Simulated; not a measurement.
# O3AgN, PBE: a self-consistent calculation at fixed positions

Program: an electronic-structure code (development build), plane waves with its own PAW datasets. The cell is strained, with displaced atoms. It was generated, and needn't be a real material.

## Input

Lengths are in Å, energies in eV and positions fractional. Keys for the starting density, mixing and convergence are left out.

```yaml
crystal:
  lattice:
    - [2.595924, 1.487727, 2.800188]
    - [-2.656036, 1.525529, 2.835336]
    - [0.002682, -3.020852, 2.821794]
  atoms:
    - { symbol: O, position: [0.554399, 0.155849, 0.55603] }
    - { symbol: O, position: [0.560169, 0.563885, 0.153442] }
    - { symbol: O, position: [0.156205, 0.560461, 0.545285] }
    - { symbol: Ag, position: [0.996259, 0.010543, 0.995502] }
    - { symbol: "N", position: [0.419494, 0.427453, 0.430749] }
kpoints:
  mp_grid: { grid: [5, 5, 5], shift: [0.5, 0.5, 0.0] }
magnetization:
  spin_polarized: false
scf:
  occupations: { method: methfessel_paxton, width: 0.0147 }
  lower_state_search: "off"
hamiltonian:
  pseudopotentials: { kind: paw }
  xc: pbe
basis:
  ecutwfc: 420
```

## Result

- Free energy: -9670.1812 eV per cell, -1934.0362 eV per atom (its zero depends on the PAW datasets)
- Energy extrapolated to zero smearing: -9670.1812 eV per cell
- Valence electrons: 42
- k-points at the start of the run: 63
- Spin: not polarised

Electrons near each atom are the smooth valence density's integral over a sphere (radii in Å: O 0.95, Ag 1.40, N 1.02). The spheres may overlap, only waves up to 11 Å⁻¹ are summed, and the values aren't ionic charges.

| Atom | Electrons |
|---|---|
| O 1 | 6.03 |
| O 2 | 5.98 |
| O 3 | 6.18 |
| Ag 4 | 17.70 |
| N 5 | 7.20 |

Long-wave Fourier components of the smooth valence density, as the integral over the cell of the density times exp(-iG·r), in electrons:

| h k l | d, Å | Re | Im |
|---|---|---|---|
| 0 1 0 | 4.040 | 5.13 | -2.88 |
| 0 0 1 | 3.994 | 4.95 | -2.06 |
| 1 0 0 | 3.962 | 5.06 | -1.96 |
| 0 1 1 | 3.106 | 16.4 | 7.83 |
| 1 0 1 | 3.087 | 15.8 | 8.85 |
| 1 1 0 | 3.087 | 15.8 | 7.43 |
| 1 1 1 | 2.819 | 10.2 | -15.6 |
| 0 1 -1 | 2.633 | 11.2 | -1.20 |
| 1 -1 0 | 2.626 | 11.3 | 1.12 |
| 1 0 -1 | 2.600 | 11.3 | 0.51 |
| 1 -1 1 | 2.200 | 15.1 | -4.25 |
| 1 -1 -1 | 2.188 | 14.5 | 5.91 |
| 1 1 -1 | 2.186 | 14.5 | -6.82 |
| 0 2 0 | 2.020 | 12.9 | -6.76 |

This state isn't known to be the ground state.
